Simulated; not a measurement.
# Zn6Er2, PBEsol: a self-consistent calculation at fixed positions

Program: an electronic-structure code (development build), plane waves with its own PAW datasets. The cell is a known structure type with other elements put in, at an estimated volume. It was generated, and needn't be a real material.

## Input

Lengths are in Å, energies in eV and positions fractional. Keys for the starting density, mixing and convergence are left out.

```yaml
crystal:
  lattice:
    - [3.106494, 4.894189, 0.0]
    - [3.106494, -4.894189, 0.0]
    - [0.0, 0.0, -4.328479]
  atoms:
    - { symbol: Zn, position: [0.3079, 0.1179, 0.75] }
    - { symbol: Zn, position: [0.6921, 0.8821, 0.25] }
    - { symbol: Zn, position: [0.1179, 0.3079, 0.25] }
    - { symbol: Zn, position: [0.8821, 0.6921, 0.75] }
    - { symbol: Zn, position: [0.8249, 0.1751, 0.75] }
    - { symbol: Zn, position: [0.1751, 0.8249, 0.25] }
    - { symbol: Er, position: [0.3679, 0.6321, 0.75] }
    - { symbol: Er, position: [0.6321, 0.3679, 0.25] }
kpoints:
  mp_grid: { grid: [4, 4, 4], shift: [0.0, 0.0, 0.0] }
magnetization:
  spin_polarized: false
scf:
  occupations: { method: fermi_dirac }
  lower_state_search: "off"
hamiltonian:
  pseudopotentials: { kind: paw }
  xc: pbesol
basis:
  ecutwfc: 420
```

## Result

- Free energy: -43632.1810 eV per cell, -5454.0226 eV per atom (its zero depends on the PAW datasets)
- Energy extrapolated to zero smearing: -43631.6418 eV per cell
- Valence electrons: 116
- k-points at the start of the run: 21
- Spin: not polarised

Electrons near each atom are the smooth valence density's integral over a sphere (radii in Å: Zn 1.40, Er 1.40). The spheres may overlap, only waves up to 11 Å⁻¹ are summed, and the values aren't ionic charges.

| Atom | Electrons |
|---|---|
| Zn 1 | 11.42 |
| Zn 2 | 11.42 |
| Zn 3 | 11.42 |
| Zn 4 | 11.42 |
| Zn 5 | 11.37 |
| Zn 6 | 11.37 |
| Er 7 | 20.16 |
| Er 8 | 20.16 |

Long-wave Fourier components of the smooth valence density, as the integral over the cell of the density times exp(-iG·r), in electrons:

| h k l | d, Å | Re | Im |
|---|---|---|---|
| 0 1 0 | 5.245 | -7.85 | 0.00 |
| 1 0 0 | 5.245 | -7.85 | 0.00 |
| 1 -1 0 | 4.894 | -0.25 | 0.00 |
| 0 1 1 | 3.339 | -11.6 | 0.00 |
| 0 1 -1 | 3.339 | 11.6 | 0.00 |
| 1 0 1 | 3.339 | 11.6 | 0.00 |
| 1 0 -1 | 3.339 | -11.6 | 0.00 |
| 1 -1 1 | 3.242 | -11.8 | 0.00 |
| 1 -1 -1 | 3.242 | 11.8 | 0.00 |
| 1 1 0 | 3.107 | 16.2 | 0.00 |
| 2 -1 0 | 2.889 | 4.53 | 0.00 |
| 1 -2 0 | 2.889 | 4.53 | 0.00 |
| 0 2 0 | 2.623 | -21.8 | 0.00 |
| 2 0 0 | 2.623 | -21.8 | 0.00 |

This state isn't known to be the ground state. Spin polarisation was switched off, and a magnetic state may lie much lower.
